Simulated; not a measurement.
# EuMo6S8, a composed functional: a self-consistent calculation at fixed positions

Program: an electronic-structure code (development build), plane waves with its own PAW datasets. The cell is a slab in vacuum. It was generated, and needn't be a real material.

## Input

Lengths are in Å, energies in eV and positions fractional. Keys for the starting density, mixing and convergence are left out.

```yaml
crystal:
  lattice:
    - [6.552309, 0.0, 0.0]
    - [0.230696, -6.540396, 0.0]
    - [0.0, 0.0, 17.747132]
  atoms:
    - { symbol: Eu, position: [0.995001, 0.011012, 0.104376] }
    - { symbol: Mo, position: [0.571969, 0.271091, 0.272256] }
    - { symbol: Mo, position: [0.443313, 0.767096, 0.336843] }
    - { symbol: Mo, position: [0.186935, 0.431848, 0.324972] }
    - { symbol: Mo, position: [0.752192, 0.60102, 0.282246] }
    - { symbol: Mo, position: [0.380134, 0.584226, 0.203868] }
    - { symbol: Mo, position: [0.594933, 0.449996, 0.030686] }
    - { symbol: S, position: [0.375895, 0.122964, 0.018427] }
    - { symbol: S, position: [0.621534, 0.900641, 0.212875] }
    - { symbol: S, position: [0.242936, 0.238844, 0.207687] }
    - { symbol: S, position: [0.761021, 0.743784, 0.016693] }
    - { symbol: S, position: [0.709478, 0.400949, 0.167977] }
    - { symbol: S, position: [0.240757, 0.641887, 0.068742] }
    - { symbol: S, position: [0.128026, 0.761615, 0.24585] }
    - { symbol: S, position: [0.862398, 0.30832, 0.356958] }
kpoints:
  mp_grid: { grid: [3, 3, 1], shift: [0.0, 0.0, 0.0] }
magnetization:
  spin_polarized: false
scf:
  occupations: { method: fermi_dirac }
  lower_state_search: "off"
hamiltonian:
  pseudopotentials: { kind: paw }
  xc:
    exchange: { pbe: { weight: 1.0, kappa: 0.577, mu: 0.2776 } }
    correlation: pbe
basis:
  ecutwfc: 420
```

## Result

- Free energy: -46004.9818 eV per cell, -3066.9988 eV per atom (its zero depends on the PAW datasets)
- Energy extrapolated to zero smearing: -46004.4343 eV per cell
- Valence electrons: 149
- k-points at the start of the run: 5
- Spin: not polarised

Electrons near each atom are the smooth valence density's integral over a sphere (radii in Å: Eu 1.40, Mo 1.40, S 1.32). The spheres may overlap, only waves up to 11 Å⁻¹ are summed, and the values aren't ionic charges.

| Atom | Electrons |
|---|---|
| Eu 1 | 14.64 |
| Mo 2 | 12.92 |
| Mo 3 | 12.58 |
| Mo 4 | 12.60 |
| Mo 5 | 12.94 |
| Mo 6 | 13.10 |
| Mo 7 | 12.33 |
| S 8 | 5.07 |
| S 9 | 5.37 |
| S 10 | 5.44 |
| S 11 | 5.28 |
| S 12 | 5.62 |
| S 13 | 5.16 |
| S 14 | 5.63 |
| S 15 | 5.47 |

Long-wave Fourier components of the smooth valence density, as its integral over the cell times exp(-iG·r), in electrons:

| h k l | d, Å | Re | Im |
|---|---|---|---|
| 0 0 1 | 17.747 | 31.9 | -107 |
| 0 0 2 | 8.874 | -37.7 | -7.83 |
| 1 0 0 | 6.548 | -22.7 | 0.78 |
| 0 1 0 | 6.540 | -29.4 | 4.35 |
| 1 0 1 | 6.143 | -4.55 | 20.8 |
| 1 0 -1 | 6.143 | 0.68 | -11.5 |
| 0 1 1 | 6.137 | 8.44 | 24.0 |
| 0 1 -1 | 6.137 | 0.51 | -24.3 |
| 0 0 3 | 5.916 | 33.3 | 12.0 |
| 1 0 2 | 5.269 | 11.1 | -3.09 |
| 1 0 -2 | 5.269 | 9.99 | 12.9 |
| 0 1 2 | 5.265 | 15.8 | -16.7 |
| 0 1 -2 | 5.265 | 17.4 | 10.7 |
| 1 1 0 | 4.711 | 22.3 | -4.40 |

This state isn't known to be the ground state.
